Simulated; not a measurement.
# Bi2Sb2O8, LDA: a self-consistent calculation at fixed positions

Program: an electronic-structure code (development build), plane waves with its own PAW datasets. The cell is a known structure type with other elements put in, at an estimated volume. It was generated, and needn't be a real material.

## Input

Lengths are in Å, energies in eV and positions fractional. Keys for the starting density, mixing and convergence are left out.

```yaml
crystal:
  lattice:
    - [0.0, 5.489301, 0.0]
    - [5.489301, 0.0, 0.0]
    - [2.74465, 2.74465, -6.250572]
  atoms:
    - { symbol: Bi, position: [0.875, 0.625, 0.75] }
    - { symbol: Bi, position: [0.125, 0.375, 0.25] }
    - { symbol: Sb, position: [0.375, 0.125, 0.75] }
    - { symbol: Sb, position: [0.625, 0.875, 0.25] }
    - { symbol: O, position: [0.7019, 0.3409, 0.5932] }
    - { symbol: O, position: [0.8409, 0.7049, 0.0932] }
    - { symbol: O, position: [0.2049, 0.0659, 0.5932] }
    - { symbol: O, position: [0.5659, 0.2019, 0.0932] }
    - { symbol: O, position: [0.2981, 0.6591, 0.4068] }
    - { symbol: O, position: [0.1591, 0.2951, 0.9068] }
    - { symbol: O, position: [0.7951, 0.9341, 0.4068] }
    - { symbol: O, position: [0.4341, 0.7981, 0.9068] }
kpoints:
  mp_grid: { grid: [4, 4, 3], shift: [0.0, 0.0, 0.0] }
magnetization:
  spin_polarized: false
scf:
  occupations: { method: fermi_dirac }
  lower_state_search: "off"
hamiltonian:
  pseudopotentials: { kind: paw }
  xc: lda
basis:
  ecutwfc: 420
```

## Result

- Free energy: -41278.0377 eV per cell, -3439.8365 eV per atom (its zero depends on the PAW datasets)
- Energy extrapolated to zero smearing: -41278.0377 eV per cell
- Valence electrons: 108
- k-points at the start of the run: 26
- Spin: not polarised

Electrons near each atom are the smooth valence density's integral over a sphere (radii in Å: Bi 1.40, Sb 1.40, O 0.95). The spheres may overlap, only waves up to 11 Å⁻¹ are summed, and the values aren't ionic charges.

| Atom | Electrons |
|---|---|
| Bi 1 | 12.32 |
| Bi 2 | 12.32 |
| Sb 3 | 14.41 |
| Sb 4 | 14.41 |
| O 5 | 5.66 |
| O 6 | 5.66 |
| O 7 | 5.66 |
| O 8 | 5.66 |
| O 9 | 5.66 |
| O 10 | 5.66 |
| O 11 | 5.66 |
| O 12 | 5.66 |

Long-wave Fourier components of the smooth valence density, as the integral over the cell of the density times exp(-iG·r), in electrons:

| h k l | d, Å | Re | Im |
|---|---|---|---|
| 0 1 0 | 5.026 | 5.00 | 0.00 |
| 0 1 1 | 5.026 | 5.00 | 0.00 |
| 1 0 0 | 5.026 | -5.00 | 0.00 |
| 1 0 1 | 5.026 | 5.00 | 0.00 |
| 0 1 2 | 3.319 | -10.5 | 0.00 |
| 0 1 -1 | 3.319 | -10.5 | 0.00 |
| 1 0 2 | 3.319 | 10.5 | 0.00 |
| 1 0 -1 | 3.319 | -10.5 | 0.00 |
| 1 1 2 | 3.297 | 35.6 | 0.00 |
| 1 1 0 | 3.297 | -35.6 | 0.00 |
| 1 -1 1 | 3.297 | 35.6 | 0.00 |
| 1 -1 -1 | 3.297 | -35.6 | 0.00 |
| 0 0 2 | 3.125 | -19.9 | 0.00 |
| 0 2 1 | 2.745 | 10.9 | 0.00 |

This state isn't known to be the ground state.
